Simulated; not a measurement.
# C6WBa2Ni, a composed functional +U: a self-consistent calculation at fixed positions

Program: an electronic-structure code (development build), plane waves with its own PAW datasets. The cell is a known structure type with other elements put in, at an estimated volume. It was generated, and needn't be a real material.

## Input

Lengths are in Å, energies in eV and positions fractional. Keys for the starting density, mixing and convergence are left out.

```yaml
crystal:
  lattice:
    - [0.0, 3.967669, 3.967669]
    - [3.967669, 0.0, 3.967669]
    - [3.967669, 3.967669, 0.0]
  atoms:
    - { symbol: C, position: [0.77, 0.23, 0.23] }
    - { symbol: C, position: [0.23, 0.77, 0.23] }
    - { symbol: C, position: [0.23, 0.77, 0.77] }
    - { symbol: C, position: [0.77, 0.23, 0.77] }
    - { symbol: C, position: [0.23, 0.23, 0.77] }
    - { symbol: C, position: [0.77, 0.77, 0.23] }
    - { symbol: W, position: [0.0, 0.0, 0.0] }
    - { symbol: Ba, position: [0.25, 0.25, 0.25] }
    - { symbol: Ba, position: [0.75, 0.75, 0.75] }
    - { symbol: Ni, position: [0.5, 0.5, 0.5] }
kpoints:
  mp_grid: { grid: [4, 4, 4], shift: [0.0, 0.0, 0.0] }
magnetization:
  spin_polarized: false
scf:
  occupations: { method: fermi_dirac }
  lower_state_search: "off"
hamiltonian:
  pseudopotentials: { kind: paw }
  xc: { exchange: r2scan, correlation: pbesol }
  hubbard:
    projectors: all-electron-ortho-atomic
    sites:
      - { species: Ni, l: d, u_eff: 2.99 }
      - { species: W, l: d, u_eff: 2.39 }
basis:
  ecutwfc: 500
```

## Result

- Free energy: -29700.2642 eV per cell, -2970.0264 eV per atom (its zero depends on the PAW datasets)
- Energy extrapolated to zero smearing: -29700.1279 eV per cell
- Valence electrons: 76
- k-points at the start of the run: 8
- Spin: not polarised

Electrons near each atom are the smooth valence density's integral over a sphere (radii in Å: C 1.06, W 1.40, Ba 1.40, Ni 1.38). The spheres may overlap, only waves up to 11 Å⁻¹ are summed, and the values aren't ionic charges.

| Atom | Electrons |
|---|---|
| C 1 | 3.82 |
| C 2 | 3.82 |
| C 3 | 3.82 |
| C 4 | 3.82 |
| C 5 | 3.82 |
| C 6 | 3.82 |
| W 7 | 15.04 |
| Ba 8 | 7.59 |
| Ba 9 | 7.59 |
| Ni 10 | 17.92 |

Eigenvalues of the Hubbard occupation matrices (for one spin):

- W 7 5d: 0.45 0.45 0.45 0.54 0.54
- Ni 10 3d: 0.70 0.70 0.95 0.95 0.95

Long-wave Fourier components of the smooth valence density, as its integral over the cell times exp(-iG·r), in electrons:

| h k l | d, Å | Re | Im |
|---|---|---|---|
| 0 1 0 | 4.582 | -2.95 | 0.00 |
| 1 0 0 | 4.582 | -2.95 | 0.00 |
| 0 0 1 | 4.582 | -2.95 | 0.00 |
| 1 1 1 | 4.582 | -2.95 | 0.00 |
| 0 1 1 | 3.968 | 20.2 | 0.00 |
| 1 0 1 | 3.968 | 20.2 | 0.00 |
| 1 1 0 | 3.968 | 20.2 | 0.00 |
| 0 1 -1 | 2.806 | 21.9 | 0.00 |
| 1 0 -1 | 2.806 | 21.9 | 0.00 |
| 1 -1 0 | 2.806 | 21.9 | 0.00 |
| 1 2 1 | 2.806 | 21.9 | 0.00 |
| 2 1 1 | 2.806 | 21.9 | 0.00 |
| 1 1 2 | 2.806 | 21.9 | 0.00 |
| 0 2 1 | 2.393 | -6.94 | 0.00 |

This state isn't known to be the ground state.
